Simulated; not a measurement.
# CrF3, r2SCAN: a self-consistent calculation at fixed positions

Program: an electronic-structure code (development build), plane waves with its own PAW datasets. The cell is a known structure type with other elements put in, at an estimated volume. It was generated, and needn't be a real material.

## Input

Lengths are in Å, energies in eV and positions fractional. Keys for the starting density, mixing and convergence are left out.

```yaml
crystal:
  lattice:
    - [3.94906214, 0.0, 0.0]
    - [0.0, 3.94906214, 0.0]
    - [0.0, 0.0, 3.94906214]
  atoms:
    - { symbol: Cr, position: [0.0, 0.0, 0.0], spin: 3.0 }
    - { symbol: F, position: [0.5, 0.0, 0.0] }
    - { symbol: F, position: [0.0, 0.5, 0.0] }
    - { symbol: F, position: [0.0, 0.0, 0.5] }
kpoints:
  mp_grid: { grid: [5, 5, 5], shift: [0.0, 0.0, 0.0] }
magnetization:
  spin_polarized: true
scf:
  occupations: { method: fermi_dirac, width: 0.0312 }
hamiltonian:
  pseudopotentials: { kind: paw }
  xc: r2scan
basis:
  ecutwfc: 500
```

## Result

- Free energy: -5815.2605 eV per cell, -1453.8151 eV per atom (its zero depends on the PAW datasets)
- Energy extrapolated to zero smearing: -5815.2605 eV per cell
- Valence electrons: 35
- k-points at the start of the run: 10
- Spin: collinear
- Total spin moment of the cell: about 3.0 μB

Electrons near each atom are the smooth valence density's integral over a sphere (radii in Å: Cr 1.40, F 0.96). The spheres may overlap, only waves up to 11 Å⁻¹ are summed, and the values aren't ionic charges. The spin moments are the program's own, from other spheres that don't overlap.

| Atom | Electrons | Spin moment, μB |
|---|---|---|
| Cr 1 | 13.51 | 2.47 |
| F 2 | 6.75 | 0.04 |
| F 3 | 6.75 | 0.04 |
| F 4 | 6.75 | 0.04 |

Long-wave Fourier components of the smooth valence density, as the integral over the cell of the density times exp(-iG·r), in electrons:

| h k l | d, Å | Re | Im |
|---|---|---|---|
| 0 0 1 | 3.949 | 16.6 | 0.00 |
| 0 1 0 | 3.949 | 16.6 | 0.00 |
| 1 0 0 | 3.949 | 16.6 | 0.00 |
| 0 1 1 | 2.792 | 3.42 | 0.00 |
| 0 1 -1 | 2.792 | 3.42 | 0.00 |
| 1 0 1 | 2.792 | 3.42 | 0.00 |
| 1 0 -1 | 2.792 | 3.42 | 0.00 |
| 1 1 0 | 2.792 | 3.42 | 0.00 |
| 1 -1 0 | 2.792 | 3.42 | 0.00 |
| 1 1 1 | 2.280 | -6.11 | 0.00 |
| 1 1 -1 | 2.280 | -6.11 | 0.00 |
| 1 -1 1 | 2.280 | -6.11 | 0.00 |
| 1 -1 -1 | 2.280 | -6.11 | 0.00 |
| 0 0 2 | 1.974 | 18.4 | 0.00 |

This state isn't known to be the ground state.
